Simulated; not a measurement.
# Os2Mo6, PBE: a self-consistent calculation at fixed positions

Program: an electronic-structure code (development build), plane waves with its own PAW datasets. The cell matches entry 1522994 of the Crystallography Open Database, at 0.973 times its volume per atom.

## Input

Lengths are in Å, energies in eV and positions fractional. Keys for the starting density, mixing and convergence are left out.

```yaml
crystal:
  lattice:
    - [4.924498, 0.0, 0.0]
    - [0.0, 4.924498, 0.0]
    - [0.0, 0.0, 4.924498]
  atoms:
    - { symbol: Os, position: [0.0, 0.0, 0.0] }
    - { symbol: Os, position: [0.5, 0.5, 0.5] }
    - { symbol: Mo, position: [0.25, 0.0, 0.5] }
    - { symbol: Mo, position: [0.5, 0.75, 0.0] }
    - { symbol: Mo, position: [0.75, 0.0, 0.5] }
    - { symbol: Mo, position: [0.5, 0.25, 0.0] }
    - { symbol: Mo, position: [0.0, 0.5, 0.75] }
    - { symbol: Mo, position: [0.0, 0.5, 0.25] }
kpoints:
  mp_grid: { grid: [4, 4, 4], shift: [0.5, 0.5, 0.5] }
magnetization:
  spin_polarized: false
scf:
  occupations: { method: fermi_dirac }
  lower_state_search: "off"
hamiltonian:
  pseudopotentials: { kind: paw }
  xc: pbe
basis:
  ecutwfc: 420
```

## Result

- Free energy: -52505.3745 eV per cell, -6563.1718 eV per atom (its zero depends on the PAW datasets)
- Energy extrapolated to zero smearing: -52505.2761 eV per cell
- Valence electrons: 116
- k-points at the start of the run: 4
- Spin: not polarised

Electrons near each atom are the smooth valence density's integral over a sphere (radii in Å: Os 1.40, Mo 1.40). The spheres may overlap, only waves up to 11 Å⁻¹ are summed, and the values aren't ionic charges.

| Atom | Electrons |
|---|---|
| Os 1 | 15.13 |
| Os 2 | 15.13 |
| Mo 3 | 13.02 |
| Mo 4 | 13.02 |
| Mo 5 | 13.02 |
| Mo 6 | 13.02 |
| Mo 7 | 13.02 |
| Mo 8 | 13.02 |

Long-wave Fourier components of the smooth valence density, as its integral over the cell times exp(-iG·r), in electrons:

| h k l | d, Å | Re | Im |
|---|---|---|---|
| 0 1 1 | 3.482 | 3.03 | 0.00 |
| 0 1 -1 | 3.482 | 3.03 | 0.00 |
| 1 0 1 | 3.482 | 3.03 | 0.00 |
| 1 0 -1 | 3.482 | 3.03 | 0.00 |
| 1 1 0 | 3.482 | 3.03 | 0.00 |
| 1 -1 0 | 3.482 | 3.03 | 0.00 |
| 0 0 2 | 2.462 | 26.6 | 0.00 |
| 0 2 0 | 2.462 | 26.6 | 0.00 |
| 2 0 0 | 2.462 | 26.6 | 0.00 |
| 0 1 2 | 2.202 | 20.4 | 0.00 |
| 0 1 -2 | 2.202 | 20.4 | 0.00 |
| 0 2 1 | 2.202 | -20.4 | 0.00 |
| 0 2 -1 | 2.202 | -20.4 | 0.00 |
| 1 0 2 | 2.202 | -20.4 | 0.00 |

This state isn't known to be the ground state.
